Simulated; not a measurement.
# Sb6, PBE: a self-consistent calculation at fixed positions

Program: an electronic-structure code (development build), plane waves with its own PAW datasets. The cell is a known structure type with other elements put in, then strained and with its atoms displaced. It was generated, and needn't be a real material.

## Input

Lengths are in Å, energies in eV and positions fractional. Keys for the starting density, mixing and convergence are left out.

```yaml
crystal:
  lattice:
    - [6.241851, 0.112777, 0.194837]
    - [0.12258, 6.95721, -0.024551]
    - [-2.607149, -0.072922, 5.910129]
  atoms:
    - { symbol: Sb, position: [0.003039, 0.953873, 0.982078] }
    - { symbol: Sb, position: [0.050928, 0.52514, 0.551078] }
    - { symbol: Sb, position: [0.46299, 0.353071, 0.286681] }
    - { symbol: Sb, position: [0.596542, 0.836689, 0.250865] }
    - { symbol: Sb, position: [0.564808, 0.690613, 0.698643] }
    - { symbol: Sb, position: [0.427634, 0.13879, 0.746303] }
kpoints:
  mp_grid: { grid: [3, 3, 3], shift: [0.0, 0.0, 0.5] }
magnetization:
  spin_polarized: false
scf:
  occupations: { method: fermi_dirac }
  lower_state_search: "off"
hamiltonian:
  pseudopotentials: { kind: paw }
  xc: pbe
basis:
  ecutwfc: 420
```

## Result

- Free energy: -38903.1583 eV per cell, -6483.8597 eV per atom (its zero depends on the PAW datasets)
- Energy extrapolated to zero smearing: -38903.0798 eV per cell
- Valence electrons: 90
- k-points at the start of the run: 14
- Spin: not polarised

Electrons near each atom are the smooth valence density's integral over a sphere (radii in Å: Sb 1.40). The spheres may overlap, only waves up to 11 Å⁻¹ are summed, and the values aren't ionic charges.

| Atom | Electrons |
|---|---|
| Sb 1 | 12.78 |
| Sb 2 | 12.79 |
| Sb 3 | 12.78 |
| Sb 4 | 12.81 |
| Sb 5 | 12.87 |
| Sb 6 | 12.80 |

Long-wave Fourier components of the smooth valence density, as its integral over the cell times exp(-iG·r), in electrons:

| h k l | d, Å | Re | Im |
|---|---|---|---|
| 0 1 0 | 6.954 | 2.19 | 8.84 |
| 0 0 1 | 5.988 | -6.75 | 5.13 |
| 1 0 0 | 5.788 | -20.9 | -0.46 |
| 1 0 -1 | 5.261 | 1.49 | -2.41 |
| 0 1 -1 | 4.558 | 25.7 | -1.50 |
| 0 1 1 | 4.518 | 22.9 | 2.28 |
| 1 1 0 | 4.515 | -15.8 | 7.32 |
| 1 -1 0 | 4.385 | 14.1 | -0.43 |
| 1 1 -1 | 4.268 | 9.91 | 5.87 |
| 1 -1 -1 | 4.127 | 9.05 | 0.79 |
| 1 0 1 | 3.550 | 11.4 | 6.21 |
| 0 2 0 | 3.477 | 1.34 | 4.14 |
| 1 0 -2 | 3.192 | 45.4 | -2.95 |
| 1 1 1 | 3.178 | 23.9 | -6.12 |

This state isn't known to be the ground state.
